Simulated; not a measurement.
# PbO3Co, B3LYP: a self-consistent calculation at fixed positions

Program: an electronic-structure code (development build), plane waves with its own PAW datasets. The cell is a known structure type with other elements put in, at an estimated volume. It was generated, and needn't be a real material.

## Input

Lengths are in Å, energies in eV and positions fractional. Keys for the starting density, mixing and convergence are left out.

```yaml
crystal:
  lattice:
    - [2.88824606, 2.89167884, 0.0]
    - [2.88824606, -2.89167884, 0.0]
    - [0.0, 0.0, -4.05433199]
  atoms:
    - { symbol: Pb, position: [0.0, 0.0, 0.0], spin: 0.0 }
    - { symbol: O, position: [0.482, 0.038, 0.5], spin: 0.0 }
    - { symbol: O, position: [0.962, 0.518, 0.5], spin: 0.0 }
    - { symbol: O, position: [0.48, 0.52, 0.0], spin: 0.0 }
    - { symbol: Co, position: [0.469, 0.531, 0.5], spin: 3.0 }
kpoints:
  mp_grid: { grid: [2, 2, 2], shift: [0, 0, 0] }
magnetization:
  spin_polarized: true
scf:
  occupations: { method: gaussian, width: 0.0126 }
hamiltonian:
  pseudopotentials: { kind: paw }
  xc: b3lyp
basis:
  ecutwfc: 420
```

## Result

The hybrid ran on the mesh above. Its free energy and density were then corrected to a 5×5×5 mesh, by adding the change that a BLYP run showed between the two meshes.

- Free energy: -18757.6186 eV per cell, -3751.5237 eV per atom (its zero depends on the PAW datasets)
- Valence electrons: 49
- Spin: collinear
- Total spin moment of the cell: about 3.3 μB

Electrons near each atom are the smooth valence density's integral over a sphere (radii in Å: Pb 1.40, O 0.95, Co 1.39). The spheres may overlap, only waves up to 11 Å⁻¹ are summed, and the values aren't ionic charges. The spin moments are the program's own, from other spheres that don't overlap.

| Atom | Electrons | Spin moment, μB |
|---|---|---|
| Pb 1 | 11.65 | 0.04 |
| O 2 | 5.54 | 0.32 |
| O 3 | 5.57 | 0.21 |
| O 4 | 5.55 | 0.32 |
| Co 5 | 16.60 | 2.68 |

Long-wave Fourier components of the smooth valence density, as its integral over the cell times exp(-iG·r), in electrons:

| h k l | d, Å | Re | Im |
|---|---|---|---|
| 0 1 0 | 4.087 | -9.47 | 2.70 |
| 1 0 0 | 4.087 | -9.33 | -2.68 |
| 0 0 1 | 4.054 | -9.67 | 0.00 |
| 1 -1 0 | 2.892 | 14.3 | 2.66 |
| 1 1 0 | 2.888 | 14.9 | -0.01 |
| 0 1 1 | 2.878 | 14.7 | -1.25 |
| 0 1 -1 | 2.878 | 14.6 | -1.23 |
| 1 0 1 | 2.878 | 14.7 | 1.24 |
| 1 0 -1 | 2.878 | 14.7 | 1.24 |
| 1 -1 1 | 2.354 | 6.10 | -0.63 |
| 1 -1 -1 | 2.354 | 6.04 | -0.65 |
| 1 1 1 | 2.352 | 5.73 | 0.00 |
| 1 1 -1 | 2.352 | 5.79 | 0.00 |
| 0 2 0 | 2.043 | 22.1 | -6.55 |

This state isn't known to be the ground state. A hybrid can settle in a wrong state on a partly filled d or f shell, so these values are doubtful.
